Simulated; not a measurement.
# I4P8Ni4, PBEsol: a self-consistent calculation at fixed positions

Program: an electronic-structure code (development build), plane waves with its own PAW datasets. The cell is a known structure type with other elements put in, at an estimated volume. It was generated, and needn't be a real material.

## Input

Lengths are in Å, energies in eV and positions fractional. Keys for the starting density, mixing and convergence are left out.

```yaml
crystal:
  lattice:
    - [3.982769, 0.0, 0.0]
    - [0.0, 20.504279, 0.0]
    - [-0.006245, 0.0, 3.973177]
  atoms:
    - { symbol: I, position: [0.2305, 0.11717, 0.7509] }
    - { symbol: I, position: [0.2695, 0.61717, 0.7491] }
    - { symbol: I, position: [0.7695, 0.88283, 0.2491] }
    - { symbol: I, position: [0.7305, 0.38283, 0.2509] }
    - { symbol: P, position: [0.289, 0.9989, 0.245] }
    - { symbol: P, position: [0.211, 0.4989, 0.255] }
    - { symbol: P, position: [0.711, 0.0011, 0.755] }
    - { symbol: P, position: [0.789, 0.5011, 0.745] }
    - { symbol: Ni, position: [0.2301, 0.2514, 0.2512] }
    - { symbol: Ni, position: [0.2699, 0.7514, 0.2488] }
    - { symbol: Ni, position: [0.7699, 0.7486, 0.7488] }
    - { symbol: Ni, position: [0.7301, 0.2486, 0.7512] }
    - { symbol: P, position: [0.2309, 0.3302, 0.7522] }
    - { symbol: P, position: [0.2691, 0.8302, 0.7478] }
    - { symbol: P, position: [0.7691, 0.6698, 0.2478] }
    - { symbol: P, position: [0.7309, 0.1698, 0.2522] }
kpoints:
  mp_grid: { grid: [5, 1, 5], shift: [0.5, 0.5, 0.0] }
magnetization:
  spin_polarized: false
scf:
  occupations: { method: fermi_dirac }
  lower_state_search: "off"
hamiltonian:
  pseudopotentials: { kind: paw }
  xc: pbesol
basis:
  ecutwfc: 420
```

## Result

- Free energy: -58860.1121 eV per cell, -3678.7570 eV per atom (its zero depends on the PAW datasets)
- Energy extrapolated to zero smearing: -58859.9238 eV per cell
- Valence electrons: 180
- k-points at the start of the run: 13
- Spin: not polarised

Electrons near each atom are the smooth valence density's integral over a sphere (radii in Å: I 1.40, P 1.39, Ni 1.38). The spheres may overlap, only waves up to 11 Å⁻¹ are summed, and the values aren't ionic charges.

| Atom | Electrons |
|---|---|
| I 1 | 14.94 |
| I 2 | 14.94 |
| I 3 | 14.94 |
| I 4 | 14.94 |
| P 5 | 4.03 |
| P 6 | 4.03 |
| P 7 | 4.03 |
| P 8 | 4.03 |
| Ni 9 | 17.31 |
| Ni 10 | 17.31 |
| Ni 11 | 17.31 |
| Ni 12 | 17.31 |
| P 13 | 4.21 |
| P 14 | 4.21 |
| P 15 | 4.21 |
| P 16 | 4.21 |

Long-wave Fourier components of the smooth valence density, as its integral over the cell times exp(-iG·r), in electrons:

| h k l | d, Å | Re | Im |
|---|---|---|---|
| 0 2 0 | 10.252 | -55.2 | 0.00 |
| 0 4 0 | 5.126 | 18.2 | 0.00 |
| 1 1 0 | 3.910 | 1.16 | 0.00 |
| 1 -1 0 | 3.910 | 1.16 | 0.00 |
| 0 1 1 | 3.901 | 0.47 | 0.00 |
| 0 1 -1 | 3.901 | 0.47 | 0.00 |
| 1 2 0 | 3.712 | -36.9 | 0.00 |
| 1 -2 0 | 3.712 | 36.9 | 0.00 |
| 0 2 1 | 3.705 | 39.5 | 0.00 |
| 0 2 -1 | 3.705 | -39.5 | 0.00 |
| 1 3 0 | 3.441 | -4.13 | 0.00 |
| 1 -3 0 | 3.441 | -4.13 | 0.00 |
| 0 3 1 | 3.435 | 0.23 | 0.00 |
| 0 3 -1 | 3.435 | 0.23 | 0.00 |

This state isn't known to be the ground state.
